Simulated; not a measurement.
# Ni2, LDA with spin-orbit coupling: a self-consistent calculation at fixed positions

Program: an electronic-structure code (development build), plane waves with its own PAW datasets. The cell is a known structure type with other elements put in, then strained and with its atoms displaced. It was generated, and needn't be a real material.

## Input

Lengths are in Å, energies in eV and positions fractional. Keys for the starting density, mixing and convergence are left out.

```yaml
crystal:
  lattice:
    - [2.216226, 0.097298, -0.055087]
    - [1.192372, 2.032339, -0.0484]
    - [-0.103886, -0.045416, 4.348534]
  atoms:
    - { symbol: Ni, position: [0.640695, 0.665635, 0.246148], spin: 2, spin_axis: [-0.85363, 0.5199, 0.03208] }
    - { symbol: Ni, position: [0.336741, 0.349942, 0.784436], spin: 2, spin_axis: [-0.85363, 0.5199, 0.03208] }
kpoints:
  mp_grid: { grid: [9, 9, 4], shift: [0.5, 0.0, 0.0] }
magnetization:
  noncollinear: true
  spin_orbit: true
scf:
  occupations: { method: fermi_dirac, width: 0.0122 }
hamiltonian:
  pseudopotentials: { kind: paw_fr }
  xc: lda
basis:
  ecutwfc: 420
```

## Result

- Free energy: -11546.6288 eV per cell, -5773.3144 eV per atom (its zero depends on the PAW datasets)
- Energy extrapolated to zero smearing: -11546.6277 eV per cell
- Valence electrons: 36
- k-points at the start of the run: 163
- Spin: spinor wavefunctions
- Total spin moment of the cell: about (-1.0, 0.4, -0.1) μB

Electrons near each atom are the smooth valence density's integral over a sphere (radii in Å: Ni 1.38). The spheres may overlap, only waves up to 11 Å⁻¹ are summed, and the values aren't ionic charges. The spin moments are the program's own, under a smooth weight round each atom that overlaps its neighbours', so an atom can show some of a neighbour's spin and they needn't add up to the total.

| Atom | Electrons | Spin moment (x, y, z), μB |
|---|---|---|
| Ni 1 | 18.53 | -0.51, 0.20, -0.05 |
| Ni 2 | 18.53 | -0.51, 0.20, -0.05 |

Long-wave Fourier components of the smooth valence density, as its integral over the cell times exp(-iG·r), in electrons:

| h k l | d, Å | Re | Im |
|---|---|---|---|
| 0 0 1 | 4.344 | 3.73 | -0.36 |
| 0 0 2 | 2.172 | -21.2 | 4.13 |
| 1 1 0 | 2.002 | -7.66 | -0.17 |
| 0 1 0 | 1.978 | -11.3 | 0.55 |
| 1 0 0 | 1.862 | -11.3 | -0.80 |
| 1 1 -1 | 1.855 | 17.0 | 2.02 |
| 0 1 -1 | 1.812 | -17.1 | -0.81 |
| 0 1 1 | 1.788 | 14.3 | -2.08 |
| 1 1 1 | 1.784 | -18.2 | 1.35 |
| 1 0 -1 | 1.731 | -15.9 | -2.67 |
| 1 0 1 | 1.692 | 13.2 | -0.33 |
| 1 1 -2 | 1.512 | 8.89 | 1.93 |
| 0 1 -2 | 1.476 | 5.00 | 0.72 |
| 0 1 2 | 1.450 | 10.6 | -2.60 |

This state isn't known to be the ground state.
